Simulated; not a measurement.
# Ru3NbSe4, r2SCAN: a self-consistent calculation at fixed positions

Program: an electronic-structure code (development build), plane waves with its own PAW datasets. The cell is a known structure type with other elements put in, at an estimated volume. It was generated, and needn't be a real material.

## Input

Lengths are in Å, energies in eV and positions fractional. Keys for the starting density, mixing and convergence are left out.

```yaml
crystal:
  lattice:
    - [5.689643, 0.0, 0.0]
    - [0.0, 5.689643, 0.0]
    - [0.0, 0.0, 5.689643]
  atoms:
    - { symbol: Ru, position: [0.5, 0.0, 0.0] }
    - { symbol: Ru, position: [0.0, 0.5, 0.0] }
    - { symbol: Ru, position: [0.0, 0.0, 0.5] }
    - { symbol: Nb, position: [0.0, 0.0, 0.0] }
    - { symbol: Se, position: [0.2426, 0.2426, 0.2426] }
    - { symbol: Se, position: [0.2426, 0.7574, 0.7574] }
    - { symbol: Se, position: [0.7574, 0.7574, 0.2426] }
    - { symbol: Se, position: [0.7574, 0.2426, 0.7574] }
kpoints:
  mp_grid: { grid: [3, 3, 3], shift: [0.5, 0.5, 0.5] }
magnetization:
  spin_polarized: false
scf:
  occupations: { method: cold, width: 0.0552 }
  lower_state_search: "off"
hamiltonian:
  pseudopotentials: { kind: paw }
  xc: r2scan
basis:
  ecutwfc: 500
```

## Result

- Free energy: -44149.3714 eV per cell, -5518.6714 eV per atom (its zero depends on the PAW datasets)
- Energy extrapolated to zero smearing: -44149.3698 eV per cell
- Valence electrons: 125
- k-points at the start of the run: 4
- Spin: not polarised

Electrons near each atom are the smooth valence density's integral over a sphere (radii in Å: Ru 1.40, Nb 1.40, Se 1.40). The spheres may overlap, only waves up to 11 Å⁻¹ are summed, and the values aren't ionic charges.

| Atom | Electrons |
|---|---|
| Ru 1 | 15.28 |
| Ru 2 | 15.28 |
| Ru 3 | 15.28 |
| Nb 4 | 11.95 |
| Se 5 | 15.41 |
| Se 6 | 15.41 |
| Se 7 | 15.41 |
| Se 8 | 15.41 |

Long-wave Fourier components of the smooth valence density, as its integral over the cell times exp(-iG·r), in electrons:

| h k l | d, Å | Re | Im |
|---|---|---|---|
| 0 0 1 | 5.690 | 27.0 | 0.00 |
| 0 1 0 | 5.690 | 27.0 | 0.00 |
| 1 0 0 | 5.690 | 27.0 | 0.00 |
| 0 1 1 | 4.023 | -2.94 | 0.00 |
| 0 1 -1 | 4.023 | -2.94 | 0.00 |
| 1 0 1 | 4.023 | -2.94 | 0.00 |
| 1 0 -1 | 4.023 | -2.94 | 0.00 |
| 1 1 0 | 4.023 | -2.94 | 0.00 |
| 1 -1 0 | 4.023 | -2.94 | 0.00 |
| 1 1 1 | 3.285 | -23.8 | 45.7 |
| 1 1 -1 | 3.285 | -23.8 | -45.7 |
| 1 -1 1 | 3.285 | -23.8 | -45.7 |
| 1 -1 -1 | 3.285 | -23.8 | 45.7 |
| 0 0 2 | 2.845 | -7.71 | 0.00 |

This state isn't known to be the ground state.
